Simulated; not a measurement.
# MoH2, a composed functional: a self-consistent calculation at fixed positions

Program: an electronic-structure code (development build), plane waves with its own PAW datasets. The cell is a known structure type with other elements put in, at an estimated volume. It was generated, and needn't be a real material.

## Input

Lengths are in Å, energies in eV and positions fractional. Keys for the starting density, mixing and convergence are left out.

```yaml
crystal:
  lattice:
    - [0.0, 2.3023479, 2.3023479]
    - [2.3023479, 0.0, 2.3023479]
    - [2.3023479, 2.3023479, 0.0]
  atoms:
    - { symbol: Mo, position: [0.0, 0.0, 0.0] }
    - { symbol: H, position: [0.25, 0.25, 0.25] }
    - { symbol: H, position: [0.75, 0.75, 0.75] }
kpoints:
  mp_grid: { grid: [7, 7, 7], shift: [0.0, 0.0, 0.0] }
magnetization:
  spin_polarized: false
scf:
  occupations: { method: fermi_dirac }
  lower_state_search: "off"
hamiltonian:
  pseudopotentials: { kind: paw }
  xc: { exchange: r2scan, correlation: pbe }
basis:
  ecutwfc: 500
```

## Result

- Free energy: -4998.6727 eV per cell, -1666.2242 eV per atom (its zero depends on the PAW datasets)
- Energy extrapolated to zero smearing: -4998.6448 eV per cell
- Valence electrons: 16
- k-points at the start of the run: 20
- Spin: not polarised

Electrons near each atom are the smooth valence density's integral over a sphere (radii in Å: Mo 1.40, H 0.66). The spheres may overlap, only waves up to 11 Å⁻¹ are summed, and the values aren't ionic charges.

| Atom | Electrons |
|---|---|
| Mo 1 | 12.55 |
| H 2 | 0.72 |
| H 3 | 0.72 |

Long-wave Fourier components of the smooth valence density, as its integral over the cell times exp(-iG·r), in electrons:

| h k l | d, Å | Re | Im |
|---|---|---|---|
| 0 0 1 | 2.659 | 6.65 | 0.00 |
| 0 1 0 | 2.659 | 6.65 | 0.00 |
| 1 0 0 | 2.659 | 6.65 | 0.00 |
| 1 1 1 | 2.659 | 6.65 | 0.00 |
| 0 1 1 | 2.302 | 4.46 | 0.00 |
| 1 0 1 | 2.302 | 4.46 | 0.00 |
| 1 1 0 | 2.302 | 4.46 | 0.00 |
| 0 1 -1 | 1.628 | 3.40 | 0.00 |
| 1 0 -1 | 1.628 | 3.40 | 0.00 |
| 1 1 2 | 1.628 | 3.40 | 0.00 |
| 1 -1 0 | 1.628 | 3.40 | 0.00 |
| 1 2 1 | 1.628 | 3.40 | 0.00 |
| 2 1 1 | 1.628 | 3.40 | 0.00 |
| 0 1 2 | 1.388 | 1.72 | 0.00 |

This state isn't known to be the ground state.
